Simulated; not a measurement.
# CsAg2Se4Sb, r2SCAN: a self-consistent calculation at fixed positions

Program: an electronic-structure code (development build), plane waves with its own PAW datasets. The cell is a known structure type with other elements put in, then strained and with its atoms displaced. It was generated, and needn't be a real material.

## Input

Lengths are in Å, energies in eV and positions fractional. Keys for the starting density, mixing and convergence are left out.

```yaml
crystal:
  lattice:
    - [-3.516752, 3.606189, 4.302676]
    - [3.568862, -3.689774, 4.413414]
    - [3.618036, 3.791058, -4.370888]
  atoms:
    - { symbol: Cs, position: [0.006059, 0.0015, 0.985647] }
    - { symbol: Ag, position: [0.743074, 0.253602, 0.521009] }
    - { symbol: Ag, position: [0.262099, 0.74911, 0.488282] }
    - { symbol: Se, position: [0.872177, 0.454625, 0.00779] }
    - { symbol: Se, position: [0.563567, 0.550187, 0.407305] }
    - { symbol: Se, position: [0.461811, 0.856231, 0.978699] }
    - { symbol: Se, position: [0.123288, 0.13633, 0.581872] }
    - { symbol: Sb, position: [0.509799, 0.52258, 0.016613] }
kpoints:
  mp_grid: { grid: [3, 3, 4], shift: [0.5, 0.5, 0.5] }
magnetization:
  spin_polarized: false
scf:
  occupations: { method: gaussian, width: 0.0652 }
  lower_state_search: "off"
hamiltonian:
  pseudopotentials: { kind: paw }
  xc: r2scan
basis:
  ecutwfc: 500
```

## Result

- Free energy: -49308.5484 eV per cell, -6163.5685 eV per atom (its zero depends on the PAW datasets)
- Energy extrapolated to zero smearing: -49308.5484 eV per cell
- Valence electrons: 126
- k-points at the start of the run: 18
- Spin: not polarised

Electrons near each atom are the smooth valence density's integral over a sphere (radii in Å: Cs 1.40, Ag 1.40, Se 1.40, Sb 1.40). The spheres may overlap, only waves up to 11 Å⁻¹ are summed, and the values aren't ionic charges.

| Atom | Electrons |
|---|---|
| Cs 1 | 6.73 |
| Ag 2 | 17.95 |
| Ag 3 | 17.95 |
| Se 4 | 15.05 |
| Se 5 | 15.08 |
| Se 6 | 15.06 |
| Se 7 | 14.95 |
| Sb 8 | 13.13 |

Long-wave Fourier components of the smooth valence density, as its integral over the cell times exp(-iG·r), in electrons:

| h k l | d, Å | Re | Im |
|---|---|---|---|
| 0 1 -1 | 5.692 | -16.7 | -1.33 |
| 1 0 0 | 5.586 | -14.8 | 2.95 |
| 0 1 0 | 5.577 | -15.3 | 2.49 |
| 1 0 -1 | 5.510 | -11.2 | -0.20 |
| 0 0 1 | 5.226 | -10.6 | 0.63 |
| 1 -1 0 | 5.082 | -9.98 | 2.67 |
| 1 1 -1 | 4.357 | -36.0 | -0.54 |
| 1 -1 1 | 3.697 | -0.41 | -1.13 |
| 1 -1 -1 | 3.592 | 3.55 | 4.75 |
| 1 1 -2 | 3.354 | 33.6 | -37.4 |
| 0 2 -1 | 3.344 | 40.0 | 38.3 |
| 1 1 0 | 3.339 | 37.9 | -42.9 |
| 2 0 -1 | 3.273 | 40.7 | 35.7 |
| 0 1 -2 | 3.119 | 7.73 | 14.8 |

This state isn't known to be the ground state.
